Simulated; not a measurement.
# P2Rb2Mn2, a composed functional: a self-consistent calculation at fixed positions

Program: an electronic-structure code (development build), plane waves with its own PAW datasets. The cell is a known structure type with other elements put in, at an estimated volume. It was generated, and needn't be a real material.

## Input

Lengths are in Å, energies in eV and positions fractional. Keys for the starting density, mixing and convergence are left out.

```yaml
crystal:
  lattice:
    - [4.478912, 0.0, 0.0]
    - [0.0, 4.478912, 0.0]
    - [0.0, 0.0, 8.010163]
  atoms:
    - { symbol: P, position: [0.0, 0.5, 0.178] }
    - { symbol: P, position: [0.5, 0.0, 0.822] }
    - { symbol: Rb, position: [0.0, 0.5, 0.646] }
    - { symbol: Rb, position: [0.5, 0.0, 0.354] }
    - { symbol: Mn, position: [0.0, 0.0, 0.0] }
    - { symbol: Mn, position: [0.5, 0.5, 0.0] }
kpoints:
  mp_grid: { grid: [3, 3, 1], shift: [0, 0, 0] }
magnetization:
  spin_polarized: false
scf:
  occupations: { method: cold, width: 0.0337 }
hamiltonian:
  pseudopotentials: { kind: paw }
  xc: { exchange: pbesol, correlation: pbesol, exx: { coeff: 0.221 } }
basis:
  ecutwfc: 420
```

## Result

The hybrid ran on the mesh above. Its free energy and density were then corrected to a 4×4×3 mesh, by adding the change that a PBEsol run showed between the two meshes.

- Free energy: -15697.8072 eV per cell, -2616.3012 eV per atom (its zero depends on the PAW datasets)
- Valence electrons: 58
- k-points at the start of the run: 3
- Spin: not polarised

Electrons near each atom are the smooth valence density's integral over a sphere (radii in Å: P 1.39, Rb 1.40, Mn 1.40). The spheres may overlap, only waves up to 11 Å⁻¹ are summed, and the values aren't ionic charges.

| Atom | Electrons |
|---|---|
| P 1 | 4.30 |
| P 2 | 4.30 |
| Rb 3 | 7.47 |
| Rb 4 | 7.47 |
| Mn 5 | 14.06 |
| Mn 6 | 14.06 |

Long-wave Fourier components of the smooth valence density, as its integral over the cell times exp(-iG·r), in electrons:

| h k l | d, Å | Re | Im |
|---|---|---|---|
| 0 0 1 | 8.010 | 22.7 | 0.00 |
| 0 0 2 | 4.005 | 17.2 | 0.00 |
| 0 1 1 | 3.909 | 0.00 | -3.60 |
| 0 1 -1 | 3.909 | 0.00 | 3.60 |
| 1 0 1 | 3.909 | 0.00 | 3.60 |
| 1 0 -1 | 3.909 | 0.00 | -3.60 |
| 1 1 0 | 3.167 | 8.43 | 0.00 |
| 1 -1 0 | 3.167 | 8.43 | 0.00 |
| 0 1 2 | 2.986 | 0.00 | 10.6 |
| 0 1 -2 | 2.986 | 0.00 | -10.6 |
| 1 0 2 | 2.986 | 0.00 | -10.6 |
| 1 0 -2 | 2.986 | 0.00 | 10.6 |
| 1 1 1 | 2.945 | 24.1 | 0.00 |
| 1 1 -1 | 2.945 | 24.1 | 0.00 |

A later search on this cell and these settings reached a state 151 meV per atom lower, so the state above isn't the ground state.
